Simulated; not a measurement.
# Ni2C2O6, a composed functional: a self-consistent calculation at fixed positions

Program: an electronic-structure code (development build), plane waves with its own PAW datasets. The cell matches entry 9000102 of the Crystallography Open Database, at 1.007 times its volume per atom.

## Input

Lengths are in Å, energies in eV and positions fractional. Keys for the starting density, mixing and convergence are left out.

```yaml
crystal:
  lattice:
    - [2.30380868, 1.33010062, 4.91846993]
    - [-2.30380868, 1.33010062, 4.91846993]
    - [0.0, -2.66021127, 4.91846993]
  atoms:
    - { symbol: Ni, position: [0.0, 0.0, 0.0] }
    - { symbol: Ni, position: [0.5, 0.5, 0.5] }
    - { symbol: C, position: [0.25, 0.25, 0.25] }
    - { symbol: C, position: [0.75, 0.75, 0.75] }
    - { symbol: O, position: [0.5297, 0.9703, 0.25] }
    - { symbol: O, position: [0.25, 0.5297, 0.9703] }
    - { symbol: O, position: [0.9703, 0.25, 0.5297] }
    - { symbol: O, position: [0.4703, 0.0297, 0.75] }
    - { symbol: O, position: [0.75, 0.4703, 0.0297] }
    - { symbol: O, position: [0.0297, 0.75, 0.4703] }
kpoints:
  mp_grid: { grid: [5, 5, 5], shift: [0.0, 0.0, 0.0] }
magnetization:
  spin_polarized: false
scf:
  occupations: { method: fermi_dirac }
hamiltonian:
  pseudopotentials: { kind: paw }
  xc: { exchange: pbe, correlation: pbe }
basis:
  ecutwfc: 420
```

## Result

- Free energy: -15580.7556 eV per cell, -1558.0756 eV per atom (its zero depends on the PAW datasets)
- Energy extrapolated to zero smearing: -15580.6088 eV per cell
- Valence electrons: 80
- k-points at the start of the run: 19
- Spin: not polarised

Electrons near each atom are the smooth valence density's integral over a sphere (radii in Å: Ni 1.38, C 1.06, O 0.95). The spheres may overlap, only waves up to 11 Å⁻¹ are summed, and the values aren't ionic charges.

| Atom | Electrons |
|---|---|
| Ni 1 | 17.57 |
| Ni 2 | 17.57 |
| C 3 | 5.92 |
| C 4 | 5.92 |
| O 5 | 5.95 |
| O 6 | 5.95 |
| O 7 | 5.95 |
| O 8 | 5.95 |
| O 9 | 5.95 |
| O 10 | 5.95 |

Long-wave Fourier components of the smooth valence density, as its integral over the cell times exp(-iG·r), in electrons:

| h k l | d, Å | Re | Im |
|---|---|---|---|
| 1 0 1 | 3.510 | 18.1 | 0.00 |
| 0 1 1 | 3.510 | 18.1 | 0.00 |
| 1 1 0 | 3.510 | 18.1 | 0.00 |
| 1 1 2 | 2.709 | 34.4 | 0.00 |
| 2 1 1 | 2.709 | 34.4 | 0.00 |
| 1 2 1 | 2.709 | 34.4 | 0.00 |
| 2 2 2 | 2.459 | -1.69 | 0.00 |
| 1 -1 0 | 2.304 | 16.8 | 0.00 |
| 0 1 -1 | 2.304 | 16.8 | 0.00 |
| 1 0 -1 | 2.304 | 16.8 | 0.00 |
| 2 0 1 | 2.086 | -14.9 | 0.00 |
| 1 0 2 | 2.086 | 14.9 | 0.00 |
| 0 1 2 | 2.086 | -14.9 | 0.00 |
| 0 2 1 | 2.086 | 14.9 | 0.00 |

This state isn't known to be the ground state.
